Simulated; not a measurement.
# NbCu, PBE: a self-consistent calculation at fixed positions

Program: an electronic-structure code (development build), plane waves with its own PAW datasets. The cell is a known structure type with other elements put in, then strained and with its atoms displaced. It was generated, and needn't be a real material.

## Input

Lengths are in Å, energies in eV and positions fractional. Keys for the starting density, mixing and convergence are left out.

```yaml
crystal:
  lattice:
    - [2.921414, 6.9e-05, -0.000546]
    - [6.9e-05, 2.922235, -0.001163]
    - [-0.000546, -0.001163, 2.921236]
  atoms:
    - { symbol: Nb, position: [0.02611, 0.990896, 0.005125] }
    - { symbol: Cu, position: [0.497398, 0.514579, 0.497601] }
kpoints:
  mp_grid: { grid: [6, 6, 6], shift: [0.0, 0.0, 0.0] }
magnetization:
  spin_polarized: false
scf:
  occupations: { method: fermi_dirac }
  lower_state_search: "off"
hamiltonian:
  pseudopotentials: { kind: paw }
  xc: pbe
basis:
  ecutwfc: 420
```

## Result

- Free energy: -11176.3200 eV per cell, -5588.1600 eV per atom (its zero depends on the PAW datasets)
- Energy extrapolated to zero smearing: -11176.3019 eV per cell
- Valence electrons: 32
- k-points at the start of the run: 112
- Spin: not polarised

Electrons near each atom are the smooth valence density's integral over a sphere (radii in Å: Nb 1.40, Cu 1.40). The spheres may overlap, only waves up to 11 Å⁻¹ are summed, and the values aren't ionic charges.

| Atom | Electrons |
|---|---|
| Nb 1 | 11.99 |
| Cu 2 | 19.54 |

Long-wave Fourier components of the smooth valence density, as its integral over the cell times exp(-iG·r), in electrons:

| h k l | d, Å | Re | Im |
|---|---|---|---|
| 0 1 0 | 2.922 | -7.71 | 1.71 |
| 1 0 0 | 2.921 | -7.84 | -1.34 |
| 0 0 1 | 2.921 | -7.76 | -0.43 |
| 0 1 -1 | 2.067 | 15.4 | -0.89 |
| 1 1 0 | 2.066 | 15.5 | -1.29 |
| 1 0 -1 | 2.066 | 15.5 | -0.50 |
| 1 -1 0 | 2.066 | 15.4 | 0.40 |
| 1 0 1 | 2.065 | 15.4 | -0.40 |
| 0 1 1 | 2.065 | 15.5 | -0.79 |
| 1 1 -1 | 1.688 | -7.12 | 0.68 |
| 1 -1 1 | 1.687 | -7.15 | -1.81 |
| 1 -1 -1 | 1.687 | -7.15 | -1.36 |
| 1 1 1 | 1.686 | -7.15 | 0.23 |
| 0 2 0 | 1.461 | 9.84 | -1.32 |

This state isn't known to be the ground state.
